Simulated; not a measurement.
# MoO6CoSr2, RPBE: a self-consistent calculation at fixed positions

Program: an electronic-structure code (development build), plane waves with its own PAW datasets. The cell is a slab in vacuum. It was generated, and needn't be a real material.

## Input

Lengths are in Å, energies in eV and positions fractional. Keys for the starting density, mixing and convergence are left out.

```yaml
crystal:
  lattice:
    - [5.625926, 0.0, 0.0]
    - [-2.808769, 4.868966, 0.0]
    - [0.0, 0.0, 20.55586952]
  atoms:
    - { symbol: Mo, position: [0.136687, 0.887507, 0.47752039], spin: 2.0 }
    - { symbol: O, position: [0.286338, 0.183078, 0.41681126] }
    - { symbol: O, position: [0.971268, 0.041673, 0.52952741] }
    - { symbol: O, position: [0.944852, 0.549825, 0.53612386] }
    - { symbol: O, position: [0.283807, 0.720003, 0.42069572] }
    - { symbol: O, position: [0.443056, 0.037532, 0.52788868] }
    - { symbol: O, position: [0.809434, 0.694721, 0.4135072] }
    - { symbol: Co, position: [0.804657, 0.20359, 0.5864928], spin: -3.0 }
    - { symbol: Sr, position: [0.45199, 0.542721, 0.5314904] }
    - { symbol: Sr, position: [0.807203, 0.224971, 0.41669907] }
kpoints:
  mp_grid: { grid: [4, 4, 1], shift: [0.5, 0.0, 0.0] }
magnetization:
  spin_polarized: true
scf:
  occupations: { method: fermi_dirac }
hamiltonian:
  pseudopotentials: { kind: paw }
  xc: rpbe
efield:
  axis: 3
  dipole_correction: true
  amplitude: 0.089
basis:
  ecutwfc: 420
```

## Result

- Free energy: -20613.2024 eV per cell, -2061.3202 eV per atom (its zero depends on the PAW datasets)
- Energy extrapolated to zero smearing: -20613.1151 eV per cell
- Valence electrons: 87
- k-points at the start of the run: 8
- Spin: collinear
- Total spin moment of the cell: about -3.0 μB

Electrons near each atom are the smooth valence density's integral over a sphere (radii in Å: Mo 1.40, O 0.95, Co 1.39, Sr 1.40). The spheres may overlap, only waves up to 11 Å⁻¹ are summed, and the values aren't ionic charges. The spin moments are the program's own, from other spheres that don't overlap.

| Atom | Electrons | Spin moment, μB |
|---|---|---|
| Mo 1 | 13.73 | 0.03 |
| O 2 | 5.61 | -0.04 |
| O 3 | 5.73 | -0.07 |
| O 4 | 5.65 | -0.12 |
| O 5 | 5.60 | -0.12 |
| O 6 | 5.75 | -0.05 |
| O 7 | 5.51 | -0.30 |
| Co 8 | 16.33 | -2.01 |
| Sr 9 | 7.97 | 0.00 |
| Sr 10 | 7.95 | 0.00 |

Long-wave Fourier components of the smooth valence density, as the integral over the cell of the density times exp(-iG·r), in electrons:

| h k l | d, Å | Re | Im |
|---|---|---|---|
| 0 0 1 | 20.556 | -79.2 | -1.74 |
| 0 0 2 | 10.278 | 58.6 | 2.21 |
| 0 0 3 | 6.852 | -31.5 | -0.68 |
| 0 0 4 | 5.139 | 5.72 | -2.67 |
| 1 0 0 | 4.873 | 12.8 | 5.57 |
| 1 -1 0 | 4.870 | -12.5 | -3.66 |
| 0 1 0 | 4.869 | 11.4 | -7.62 |
| 1 0 1 | 4.742 | -19.2 | -2.80 |
| 1 0 -1 | 4.742 | -3.99 | -4.13 |
| 1 -1 1 | 4.738 | 3.87 | -0.51 |
| 1 -1 -1 | 4.738 | 17.2 | 9.41 |
| 0 1 1 | 4.738 | -3.21 | 5.97 |
| 0 1 -1 | 4.738 | -18.1 | 5.13 |
| 1 0 2 | 4.403 | 21.6 | -2.97 |

This state isn't known to be the ground state.
